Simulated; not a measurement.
# Ca4Si4As2C2, BLYP: a self-consistent calculation at fixed positions

Program: an electronic-structure code (development build), plane waves with its own PAW datasets. The cell is a crystal's, with a point defect. It was generated, and needn't be a real material.

## Input

Lengths are in Å, energies in eV and positions fractional. Keys for the starting density, mixing and convergence are left out.

```yaml
crystal:
  lattice:
    - [7.126569, -0.073004, -0.049492]
    - [-0.073004, 7.249202, -0.023481]
    - [-0.029871, -0.014172, 4.289641]
  atoms:
    - { symbol: Ca, position: [0.160217, 0.671217, 0.506099] }
    - { symbol: Ca, position: [0.317964, 0.170704, 0.496313] }
    - { symbol: Si, position: [0.832693, 0.318536, 0.507695] }
    - { symbol: Ca, position: [0.669932, 0.81755, 0.512122] }
    - { symbol: As, position: [0.009761, 0.99642, 0.978697] }
    - { symbol: As, position: [0.497565, 0.488329, 0.01762] }
    - { symbol: Si, position: [0.622657, 0.126048, 0.991303] }
    - { symbol: Si, position: [0.873053, 0.627704, 0.000706] }
    - { symbol: Ca, position: [0.375285, 0.867671, 0.007265] }
    - { symbol: Si, position: [0.113752, 0.37189, 0.001875] }
    - { symbol: C, position: [0.0073, 0.001541, 0.498242] }
    - { symbol: C, position: [0.492424, 0.500594, 0.485482] }
kpoints:
  mp_grid: { grid: [3, 3, 4], shift: [0.0, 0.5, 0.5] }
magnetization:
  spin_polarized: false
scf:
  occupations: { method: gaussian, width: 0.0422 }
  lower_state_search: "off"
hamiltonian:
  pseudopotentials: { kind: paw }
  xc: blyp
basis:
  ecutwfc: 420
```

## Result

- Free energy: -20077.0887 eV per cell, -1673.0907 eV per atom (its zero depends on the PAW datasets)
- Energy extrapolated to zero smearing: -20077.0863 eV per cell
- Valence electrons: 94
- k-points at the start of the run: 18
- Spin: not polarised

Electrons near each atom are the smooth valence density's integral over a sphere (radii in Å: Ca 1.40, Si 1.40, As 1.40, C 1.06). The spheres may overlap, only waves up to 11 Å⁻¹ are summed, and the values aren't ionic charges.

| Atom | Electrons |
|---|---|
| Ca 1 | 8.63 |
| Ca 2 | 8.63 |
| Si 3 | 2.81 |
| Ca 4 | 8.62 |
| As 5 | 14.16 |
| As 6 | 14.15 |
| Si 7 | 3.21 |
| Si 8 | 3.19 |
| Ca 9 | 8.84 |
| Si 10 | 3.17 |
| C 11 | 3.56 |
| C 12 | 3.55 |

Long-wave Fourier components of the smooth valence density, as its integral over the cell times exp(-iG·r), in electrons:

| h k l | d, Å | Re | Im |
|---|---|---|---|
| 0 1 0 | 7.248 | 6.07 | 8.53 |
| 1 0 0 | 7.125 | -5.44 | -10.0 |
| 1 -1 0 | 5.134 | 20.8 | -1.80 |
| 1 1 0 | 5.030 | 16.9 | -1.15 |
| 0 0 1 | 4.289 | 7.55 | 0.48 |
| 0 1 -1 | 3.702 | 1.85 | -4.26 |
| 1 0 -1 | 3.698 | -1.25 | -2.65 |
| 0 1 1 | 3.680 | 0.67 | 1.42 |
| 1 0 1 | 3.652 | -2.56 | 3.48 |
| 0 2 0 | 3.624 | 14.8 | 1.93 |
| 2 0 0 | 3.562 | 16.8 | -1.31 |
| 1 -1 -1 | 3.300 | 8.69 | -1.05 |
| 1 1 -1 | 3.288 | 21.9 | -7.29 |
| 1 -1 1 | 3.283 | 7.95 | -0.93 |

This state isn't known to be the ground state.
